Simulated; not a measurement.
# K2Zn2Ga2, a composed functional: a self-consistent calculation at fixed positions

Program: an electronic-structure code (development build), plane waves with its own PAW datasets. The cell is a known structure type with other elements put in, then strained and with its atoms displaced. It was generated, and needn't be a real material.

## Input

Lengths are in Å, energies in eV and positions fractional. Keys for the starting density, mixing and convergence are left out.

```yaml
crystal:
  lattice:
    - [4.453259, 0.004363, 0.009881]
    - [-2.222851, 3.768494, 0.025349]
    - [0.022853, 0.080891, 10.137166]
  atoms:
    - { symbol: K, position: [0.980323, 0.991591, 0.020101] }
    - { symbol: K, position: [0.047997, 0.028553, 0.490162] }
    - { symbol: Zn, position: [0.313594, 0.671933, 0.765674] }
    - { symbol: Zn, position: [0.742059, 0.364372, 0.240403] }
    - { symbol: Ga, position: [0.339974, 0.703789, 0.273258] }
    - { symbol: Ga, position: [0.652499, 0.333678, 0.768143] }
kpoints:
  mp_grid: { grid: [5, 5, 2], shift: [0.0, 0.0, 0.5] }
magnetization:
  spin_polarized: false
scf:
  occupations: { method: methfessel_paxton, width: 0.1086 }
  lower_state_search: "off"
hamiltonian:
  pseudopotentials: { kind: paw }
  xc:
    exchange: { pbe: { weight: 1.0, kappa: 0.95, mu: 0.1701 } }
    correlation: pbesol
basis:
  ecutwfc: 420
```

## Result

- Free energy: -17199.2009 eV per cell, -2866.5335 eV per atom (its zero depends on the PAW datasets)
- Energy extrapolated to zero smearing: -17199.2010 eV per cell
- Valence electrons: 68
- k-points at the start of the run: 25
- Spin: not polarised

Electrons near each atom are the smooth valence density's integral over a sphere (radii in Å: K 1.40, Zn 1.40, Ga 1.40). The spheres may overlap, only waves up to 11 Å⁻¹ are summed, and the values aren't ionic charges.

| Atom | Electrons |
|---|---|
| K 1 | 7.84 |
| K 2 | 7.85 |
| Zn 3 | 11.21 |
| Zn 4 | 11.25 |
| Ga 5 | 11.97 |
| Ga 6 | 11.91 |

Long-wave Fourier components of the smooth valence density, as its integral over the cell times exp(-iG·r), in electrons:

| h k l | d, Å | Re | Im |
|---|---|---|---|
| 0 0 1 | 10.136 | 1.39 | -1.57 |
| 0 0 2 | 5.068 | -28.6 | 5.70 |
| 1 0 0 | 3.838 | -3.60 | -0.60 |
| 1 -1 0 | 3.831 | -11.6 | -1.07 |
| 0 1 0 | 3.770 | -6.63 | 1.42 |
| 1 0 1 | 3.603 | 1.23 | -0.30 |
| 1 -1 -1 | 3.589 | -3.32 | -2.78 |
| 1 -1 1 | 3.579 | 2.31 | 1.39 |
| 1 0 -1 | 3.575 | -1.35 | 8.84 |
| 0 1 1 | 3.552 | 1.96 | -2.09 |
| 0 1 -1 | 3.515 | -3.71 | 0.79 |
| 0 0 3 | 3.379 | -3.66 | -3.19 |
| 1 0 2 | 3.077 | 26.8 | -5.44 |
| 1 -1 -2 | 3.063 | 32.8 | 4.16 |

This state isn't known to be the ground state.
